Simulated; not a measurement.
# F7Tl2Pt, a composed functional: a self-consistent calculation at fixed positions

Program: an electronic-structure code (development build), plane waves with its own PAW datasets. The cell is a known structure type with other elements put in, then strained and with its atoms displaced. It was generated, and needn't be a real material.

## Input

Lengths are in Å, energies in eV and positions fractional. Keys for the starting density, mixing and convergence are left out.

```yaml
crystal:
  lattice:
    - [-0.000823, 4.245385, 4.247022]
    - [4.240698, -0.007826, 4.254026]
    - [4.234582, 4.246273, -0.001711]
  atoms:
    - { symbol: F, position: [0.777562, 0.234793, 0.244332] }
    - { symbol: F, position: [0.254535, 0.7585, 0.216379] }
    - { symbol: F, position: [0.233115, 0.761749, 0.761573] }
    - { symbol: F, position: [0.790891, 0.226561, 0.7569] }
    - { symbol: F, position: [0.243613, 0.223028, 0.761556] }
    - { symbol: F, position: [0.754075, 0.756948, 0.232968] }
    - { symbol: F, position: [0.516522, 0.510402, 0.485229] }
    - { symbol: Tl, position: [0.259852, 0.239061, 0.246286] }
    - { symbol: Tl, position: [0.749791, 0.754816, 0.734841] }
    - { symbol: Pt, position: [0.994885, 0.997547, 0.007595] }
kpoints:
  mp_grid: { grid: [4, 4, 4], shift: [0.0, 0.5, 0.5] }
magnetization:
  spin_polarized: false
scf:
  occupations: { method: gaussian, width: 0.0145 }
  lower_state_search: "off"
hamiltonian:
  pseudopotentials: { kind: paw }
  xc:
    exchange: { pbe: { weight: 1.0, kappa: 1.043, mu: 0.2419 } }
    correlation: { pbe: { weight: 1.0, beta: 0.0579 } }
basis:
  ecutwfc: 420
```

## Result

- Free energy: -41240.4422 eV per cell, -4124.0442 eV per atom (its zero depends on the PAW datasets)
- Energy extrapolated to zero smearing: -41240.4410 eV per cell
- Valence electrons: 93
- k-points at the start of the run: 32
- Spin: not polarised

Electrons near each atom are the smooth valence density's integral over a sphere (radii in Å: F 0.96, Tl 1.40, Pt 1.40). The spheres may overlap, only waves up to 11 Å⁻¹ are summed, and the values aren't ionic charges.

| Atom | Electrons |
|---|---|
| F 1 | 6.63 |
| F 2 | 6.65 |
| F 3 | 6.63 |
| F 4 | 6.68 |
| F 5 | 6.64 |
| F 6 | 6.62 |
| F 7 | 6.46 |
| Tl 8 | 11.08 |
| Tl 9 | 11.09 |
| Pt 10 | 17.22 |

Long-wave Fourier components of the smooth valence density, as its integral over the cell times exp(-iG·r), in electrons:

| h k l | d, Å | Re | Im |
|---|---|---|---|
| 0 1 0 | 4.911 | 12.6 | 0.82 |
| 0 0 1 | 4.902 | 10.6 | -1.15 |
| 1 0 0 | 4.901 | 10.9 | 0.83 |
| 1 1 1 | 4.899 | 10.7 | 0.52 |
| 1 1 0 | 4.251 | 13.8 | -2.50 |
| 1 0 1 | 4.250 | 14.1 | -0.44 |
| 0 1 1 | 4.238 | 13.8 | 1.00 |
| 0 1 -1 | 3.009 | 19.4 | -0.48 |
| 1 -1 0 | 3.003 | 19.6 | 1.16 |
| 1 2 1 | 3.003 | 19.2 | -0.56 |
| 2 1 1 | 3.002 | 19.3 | -0.58 |
| 1 0 -1 | 3.000 | 18.8 | -3.61 |
| 1 1 2 | 2.998 | 19.2 | 2.08 |
| 1 2 0 | 2.566 | 2.26 | 1.34 |

This state isn't known to be the ground state.
